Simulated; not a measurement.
# Bi2CaC2O8, PBE: a self-consistent calculation at fixed positions

Program: an electronic-structure code (development build), plane waves with its own PAW datasets. The cell is strained, with displaced atoms. It was generated, and needn't be a real material.

## Input

Lengths are in Å, energies in eV and positions fractional. Keys for the starting density, mixing and convergence are left out.

```yaml
crystal:
  lattice:
    - [0.00302, 3.806033, 0.007773]
    - [3.779765, 0.003019, 0.006374]
    - [1.873042, 1.882154, -10.929013]
  atoms:
    - { symbol: Bi, position: [0.68314, 0.625061, 0.628079] }
    - { symbol: Bi, position: [0.26521, 0.346158, 0.379151] }
    - { symbol: Ca, position: [0.499373, 0.504109, 0.989947] }
    - { symbol: C, position: [0.897041, 0.88571, 0.171395] }
    - { symbol: C, position: [0.114633, 0.090696, 0.804009] }
    - { symbol: O, position: [0.267697, 0.775585, 0.486061] }
    - { symbol: O, position: [0.791994, 0.261704, 0.502117] }
    - { symbol: O, position: [0.655756, 0.969638, 0.11945] }
    - { symbol: O, position: [0.241762, 0.958981, 0.115975] }
    - { symbol: O, position: [0.371566, 0.090579, 0.886164] }
    - { symbol: O, position: [0.789421, 0.017788, 0.877094] }
    - { symbol: O, position: [0.887108, 0.867195, 0.293068] }
    - { symbol: O, position: [0.164281, 0.180779, 0.680639] }
kpoints:
  mp_grid: { grid: [5, 5, 2], shift: [0.0, 0.0, 0.0] }
magnetization:
  spin_polarized: false
scf:
  occupations: { method: fermi_dirac }
  lower_state_search: "off"
hamiltonian:
  pseudopotentials: { kind: paw }
  xc: pbe
basis:
  ecutwfc: 420
```

## Result

- Free energy: -31640.1444 eV per cell, -2433.8573 eV per atom (its zero depends on the PAW datasets)
- Energy extrapolated to zero smearing: -31640.1114 eV per cell
- Valence electrons: 96
- k-points at the start of the run: 26
- Spin: not polarised

Electrons near each atom are the smooth valence density's integral over a sphere (radii in Å: Bi 1.40, Ca 1.40, C 1.06, O 0.95). The spheres may overlap, only waves up to 11 Å⁻¹ are summed, and the values aren't ionic charges.

| Atom | Electrons |
|---|---|
| Bi 1 | 12.65 |
| Bi 2 | 12.77 |
| Ca 3 | 8.60 |
| C 4 | 5.97 |
| C 5 | 4.99 |
| O 6 | 5.65 |
| O 7 | 5.72 |
| O 8 | 6.21 |
| O 9 | 5.96 |
| O 10 | 5.85 |
| O 11 | 5.92 |
| O 12 | 5.85 |
| O 13 | 5.83 |

Long-wave Fourier components of the smooth valence density, as its integral over the cell times exp(-iG·r), in electrons:

| h k l | d, Å | Re | Im |
|---|---|---|---|
| 0 0 1 | 10.936 | -6.06 | 0.51 |
| 0 0 2 | 5.468 | 8.57 | -0.12 |
| 1 0 0 | 3.752 | -5.12 | -1.84 |
| 1 0 1 | 3.747 | -12.9 | -1.48 |
| 0 1 0 | 3.727 | 10.2 | -2.37 |
| 0 1 1 | 3.722 | 19.6 | -1.33 |
| 0 0 3 | 3.645 | 1.60 | 0.22 |
| 1 0 -1 | 3.380 | -3.30 | 5.11 |
| 1 0 2 | 3.368 | 0.13 | 0.53 |
| 0 1 -1 | 3.360 | 10.1 | 4.37 |
| 0 1 2 | 3.351 | 3.90 | -1.03 |
| 1 0 -2 | 2.877 | -22.2 | -2.31 |
| 1 0 3 | 2.865 | -21.1 | -3.56 |
| 0 1 -2 | 2.865 | -21.5 | -0.62 |

This state isn't known to be the ground state.
